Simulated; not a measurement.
# Sr3Fe2O8, a composed functional: a self-consistent calculation at fixed positions

Program: an electronic-structure code (development build), plane waves with its own PAW datasets. The cell is a known structure type with other elements put in, at an estimated volume. It was generated, and needn't be a real material.

## Input

Lengths are in Å, energies in eV and positions fractional. Keys for the starting density, mixing and convergence are left out.

```yaml
crystal:
  lattice:
    - [2.807463, 4.862666, 0.0]
    - [-2.807463, 4.862666, 0.0]
    - [0.0, -3.241777, 6.804469]
  atoms:
    - { symbol: Sr, position: [0.0, 0.0, 0.0] }
    - { symbol: Sr, position: [0.203, 0.203, 0.609] }
    - { symbol: Sr, position: [0.797, 0.797, 0.391] }
    - { symbol: Fe, position: [0.405, 0.405, 0.215] }
    - { symbol: Fe, position: [0.595, 0.595, 0.785] }
    - { symbol: O, position: [0.323, 0.323, 0.969] }
    - { symbol: O, position: [0.677, 0.677, 0.031] }
    - { symbol: O, position: [0.733, 0.225, 0.691] }
    - { symbol: O, position: [0.733, 0.733, 0.691] }
    - { symbol: O, position: [0.225, 0.733, 0.691] }
    - { symbol: O, position: [0.267, 0.775, 0.309] }
    - { symbol: O, position: [0.775, 0.267, 0.309] }
    - { symbol: O, position: [0.267, 0.267, 0.309] }
kpoints:
  mp_grid: { grid: [4, 4, 3], shift: [0.0, 0.0, 0.5] }
magnetization:
  spin_polarized: false
scf:
  occupations: { method: cold, width: 0.0251 }
  lower_state_search: "off"
hamiltonian:
  pseudopotentials: { kind: paw }
  xc: { exchange: { slater: 0.23, b88: 0.77 }, correlation: pbe }
basis:
  ecutwfc: 420
```

## Result

- Free energy: -24011.0691 eV per cell, -1847.0053 eV per atom (its zero depends on the PAW datasets)
- Energy extrapolated to zero smearing: -24011.0690 eV per cell
- Valence electrons: 110
- k-points at the start of the run: 17
- Spin: not polarised

Electrons near each atom are the smooth valence density's integral over a sphere (radii in Å: Sr 1.40, Fe 1.40, O 0.95). The spheres may overlap, only waves up to 11 Å⁻¹ are summed, and the values aren't ionic charges.

| Atom | Electrons |
|---|---|
| Sr 1 | 7.99 |
| Sr 2 | 8.03 |
| Sr 3 | 8.03 |
| Fe 4 | 17.70 |
| Fe 5 | 17.70 |
| O 6 | 5.63 |
| O 7 | 5.63 |
| O 8 | 5.60 |
| O 9 | 5.60 |
| O 10 | 5.60 |
| O 11 | 5.60 |
| O 12 | 5.60 |
| O 13 | 5.60 |

Long-wave Fourier components of the smooth valence density, as its integral over the cell times exp(-iG·r), in electrons:

| h k l | d, Å | Re | Im |
|---|---|---|---|
| 0 0 1 | 6.804 | 0.60 | 0.00 |
| 0 1 0 | 4.730 | -16.8 | 0.00 |
| 1 1 -1 | 4.730 | -16.8 | 0.00 |
| 1 0 0 | 4.730 | -16.8 | 0.00 |
| 0 1 -1 | 4.390 | 9.09 | 0.00 |
| 1 1 0 | 4.390 | 9.09 | 0.00 |
| 1 0 -1 | 4.390 | 9.09 | 0.00 |
| 1 1 -2 | 3.520 | -19.5 | 0.00 |
| 0 1 1 | 3.520 | -19.5 | 0.00 |
| 1 0 1 | 3.520 | -19.5 | 0.00 |
| 0 0 2 | 3.402 | -26.6 | 0.00 |
| 0 1 -2 | 3.127 | 24.5 | 0.00 |
| 1 0 -2 | 3.127 | 24.5 | 0.00 |
| 1 1 1 | 3.127 | 24.5 | 0.00 |

This state isn't known to be the ground state.
